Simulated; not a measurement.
# Ca2H2Cl2, r2SCAN: a self-consistent calculation at fixed positions

Program: an electronic-structure code (development build), plane waves with its own PAW datasets. The cell is a known structure type with other elements put in, at an estimated volume, with no exact symmetry. It was generated, and needn't be a real material.

## Input

Lengths are in Å, energies in eV and positions fractional. Keys for the starting density, mixing and convergence are left out.

```yaml
crystal:
  lattice:
    - [3.89379543, 0.00115294, -0.0199044]
    - [0.00115294, 3.84258554, -0.01372189]
    - [-0.03546164, -0.02444653, 6.92342122]
  atoms:
    - { symbol: Ca, position: [0.007146, 0.575625, 0.163151] }
    - { symbol: Ca, position: [0.512411, 0.075669, 0.855215] }
    - { symbol: H, position: [0.013939, 0.048545, 0.044984] }
    - { symbol: H, position: [0.520444, 0.512078, 0.042198] }
    - { symbol: Cl, position: [0.029603, 0.568283, 0.6858] }
    - { symbol: Cl, position: [0.483628, 0.941078, 0.344659] }
kpoints:
  mp_grid: { grid: [5, 5, 3], shift: [0.5, 0.0, 0.0] }
magnetization:
  spin_polarized: false
scf:
  occupations: { method: fermi_dirac }
  lower_state_search: "off"
hamiltonian:
  pseudopotentials: { kind: paw }
  xc: r2scan
basis:
  ecutwfc: 500
```

## Result

- Free energy: -5851.8833 eV per cell, -975.3139 eV per atom (its zero depends on the PAW datasets)
- Energy extrapolated to zero smearing: -5851.8833 eV per cell
- Valence electrons: 36
- k-points at the start of the run: 38
- Spin: not polarised

Electrons near each atom are the smooth valence density's integral over a sphere (radii in Å: Ca 1.40, H 0.66, Cl 1.28). The spheres may overlap, only waves up to 11 Å⁻¹ are summed, and the values aren't ionic charges.

| Atom | Electrons |
|---|---|
| Ca 1 | 8.56 |
| Ca 2 | 8.39 |
| H 3 | 0.72 |
| H 4 | 0.73 |
| Cl 5 | 6.24 |
| Cl 6 | 6.27 |

Long-wave Fourier components of the smooth valence density, as its integral over the cell times exp(-iG·r), in electrons:

| h k l | d, Å | Re | Im |
|---|---|---|---|
| 0 0 1 | 6.923 | 5.76 | -0.61 |
| 1 0 0 | 3.894 | -0.04 | -1.11 |
| 0 1 0 | 3.842 | 0.05 | 3.46 |
| 0 0 2 | 3.462 | -7.30 | 0.46 |
| 1 0 -1 | 3.409 | 0.43 | 3.61 |
| 1 0 1 | 3.379 | -0.08 | -2.16 |
| 0 1 -1 | 3.370 | -4.49 | -4.25 |
| 0 1 1 | 3.350 | 3.97 | 0.31 |
| 1 1 0 | 2.736 | -12.6 | 5.18 |
| 1 -1 0 | 2.734 | -13.8 | -3.94 |
| 1 0 -2 | 2.600 | -1.30 | 14.3 |
| 0 1 -2 | 2.581 | -2.29 | -14.2 |
| 1 0 2 | 2.574 | -2.57 | -13.0 |
| 0 1 2 | 2.563 | 5.58 | 10.3 |

This state isn't known to be the ground state.
